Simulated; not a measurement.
# Al3P3SeLu, a composed functional: a self-consistent calculation at fixed positions

Program: an electronic-structure code (development build), plane waves with its own PAW datasets. The cell is a stack of two films. It was generated, and needn't be a real material.

## Input

Lengths are in Å, energies in eV and positions fractional. Keys for the starting density, mixing and convergence are left out.

```yaml
crystal:
  lattice:
    - [3.983834, 0.025975, 0.001786]
    - [2.014412, 3.441833, 0.016024]
    - [0.005854, 0.057283, 12.944652]
  atoms:
    - { symbol: Al, position: [0.050713, 0.555006, 0.090209] }
    - { symbol: Al, position: [0.337181, 0.955318, 0.320918] }
    - { symbol: Al, position: [0.684584, 0.222943, 0.580561] }
    - { symbol: P, position: [0.320374, 0.913704, 0.151735] }
    - { symbol: P, position: [0.671439, 0.225176, 0.382274] }
    - { symbol: P, position: [0.996061, 0.636377, 0.629055] }
    - { symbol: Se, position: [0.743773, 0.046676, 0.943858] }
    - { symbol: Lu, position: [0.124925, 0.335331, 0.80786] }
kpoints:
  mp_grid: { grid: [5, 5, 2], shift: [0.5, 0.5, 0.5] }
magnetization:
  spin_polarized: false
scf:
  occupations: { method: fermi_dirac, width: 0.0268 }
  lower_state_search: "off"
hamiltonian:
  pseudopotentials: { kind: paw }
  xc: { exchange: { rpw86: 0.31, b88: 0.69 }, correlation: pbe }
basis:
  ecutwfc: 420
```

## Result

- Free energy: -24182.6373 eV per cell, -3022.8297 eV per atom (its zero depends on the PAW datasets)
- Energy extrapolated to zero smearing: -24182.6325 eV per cell
- Valence electrons: 65
- k-points at the start of the run: 25
- Spin: not polarised

Electrons near each atom are the smooth valence density's integral over a sphere (radii in Å: Al 1.40, P 1.39, Se 1.40, Lu 1.40). The spheres may overlap, only waves up to 11 Å⁻¹ are summed, and the values aren't ionic charges.

| Atom | Electrons |
|---|---|
| Al 1 | 2.14 |
| Al 2 | 2.39 |
| Al 3 | 2.29 |
| P 4 | 4.79 |
| P 5 | 4.63 |
| P 6 | 4.83 |
| Se 7 | 15.10 |
| Lu 8 | 22.85 |

Long-wave Fourier components of the smooth valence density, as its integral over the cell times exp(-iG·r), in electrons:

| h k l | d, Å | Re | Im |
|---|---|---|---|
| 0 0 1 | 12.944 | 18.0 | 21.9 |
| 0 0 2 | 6.472 | -6.26 | 18.6 |
| 0 0 3 | 4.315 | -9.29 | 1.03 |
| 1 1 0 | 3.464 | -14.5 | 7.95 |
| 0 1 0 | 3.429 | 2.95 | -18.7 |
| 1 0 0 | 3.425 | 12.8 | -1.36 |
| 1 1 1 | 3.351 | -7.08 | -11.6 |
| 1 1 -1 | 3.342 | -2.05 | 23.0 |
| 0 1 1 | 3.321 | 22.7 | -14.9 |
| 1 0 -1 | 3.314 | -2.91 | -11.7 |
| 1 0 1 | 3.308 | 10.3 | 18.0 |
| 0 1 -1 | 3.307 | -6.34 | 1.12 |
| 0 0 4 | 3.236 | -2.97 | -6.06 |
| 1 1 2 | 3.061 | 10.3 | 5.81 |

This state isn't known to be the ground state.
